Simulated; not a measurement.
# La2Co2F8, PBEsol with spin-orbit coupling: a self-consistent calculation at fixed positions

Program: an electronic-structure code (development build), plane waves with its own PAW datasets. The cell is a known structure type with other elements put in, at an estimated volume. It was generated, and needn't be a real material.

## Input

Lengths are in Å, energies in eV and positions fractional. Keys for the starting density, mixing and convergence are left out.

```yaml
crystal:
  lattice:
    - [4.068661, 0.0, 0.0]
    - [2.034331, -7.088438, 0.0]
    - [0.0, 0.0, -5.681511]
  atoms:
    - { symbol: La, position: [0.14581, 0.70838, 0.24417] }
    - { symbol: La, position: [0.85419, 0.29162, 0.74417] }
    - { symbol: Co, position: [0.41216, 0.17568, 0.2805] }
    - { symbol: Co, position: [0.58784, 0.82432, 0.7805] }
    - { symbol: F, position: [0.302, 0.396, 0.4826] }
    - { symbol: F, position: [0.698, 0.604, 0.9826] }
    - { symbol: F, position: [0.3329, 0.3342, 0.0107] }
    - { symbol: F, position: [0.6671, 0.6658, 0.5107] }
    - { symbol: F, position: [0.5243, 0.9514, 0.0939] }
    - { symbol: F, position: [0.4757, 0.0486, 0.5939] }
    - { symbol: F, position: [0.9202, 0.1596, 0.2853] }
    - { symbol: F, position: [0.0798, 0.8404, 0.7853] }
kpoints:
  mp_grid: { grid: [5, 3, 3], shift: [0.5, 0.5, 0.0] }
magnetization:
  noncollinear: true
  spin_orbit: true
scf:
  occupations: { method: fermi_dirac }
hamiltonian:
  pseudopotentials: { kind: paw_fr }
  xc: pbesol
total_charge: 1
basis:
  ecutwfc: 420
```

## Result

- Free energy: -28941.6734 eV per cell, -2411.8061 eV per atom (its zero depends on the PAW datasets)
- Energy extrapolated to zero smearing: -28941.5201 eV per cell
- Valence electrons: 111
- k-points at the start of the run: 16
- Spin: spinor wavefunctions, with every site's spin moment under 0.01 μB

Electrons near each atom are the smooth valence density's integral over a sphere (radii in Å: La 1.40, Co 1.39, F 0.96). The spheres may overlap, only waves up to 11 Å⁻¹ are summed, and the values aren't ionic charges.

| Atom | Electrons |
|---|---|
| La 1 | 7.95 |
| La 2 | 7.95 |
| Co 3 | 17.19 |
| Co 4 | 17.19 |
| F 5 | 6.70 |
| F 6 | 6.70 |
| F 7 | 6.70 |
| F 8 | 6.70 |
| F 9 | 6.70 |
| F 10 | 6.70 |
| F 11 | 6.68 |
| F 12 | 6.68 |

Long-wave Fourier components of the smooth valence density, as its integral over the cell times exp(-iG·r), in electrons:

| h k l | d, Å | Re | Im |
|---|---|---|---|
| 0 1 0 | 7.088 | 12.4 | 0.00 |
| 0 1 1 | 4.433 | -22.9 | 7.69 |
| 0 1 -1 | 4.433 | 22.9 | 7.69 |
| 1 0 0 | 3.911 | -28.2 | 0.00 |
| 1 1 0 | 3.911 | -28.2 | 0.00 |
| 0 2 0 | 3.544 | -22.9 | 0.00 |
| 1 1 1 | 3.221 | 15.9 | -3.42 |
| 1 1 -1 | 3.221 | -15.9 | -3.42 |
| 1 0 1 | 3.221 | -15.9 | 3.42 |
| 1 0 -1 | 3.221 | 15.9 | 3.42 |
| 1 2 0 | 3.083 | 5.53 | 0.00 |
| 1 -1 0 | 3.083 | 5.53 | 0.00 |
| 0 2 1 | 3.007 | -28.3 | 10.2 |
| 0 2 -1 | 3.007 | 28.3 | 10.2 |

A later search on this cell and these settings reached a state 106 meV per atom lower, so the state above isn't the ground state.
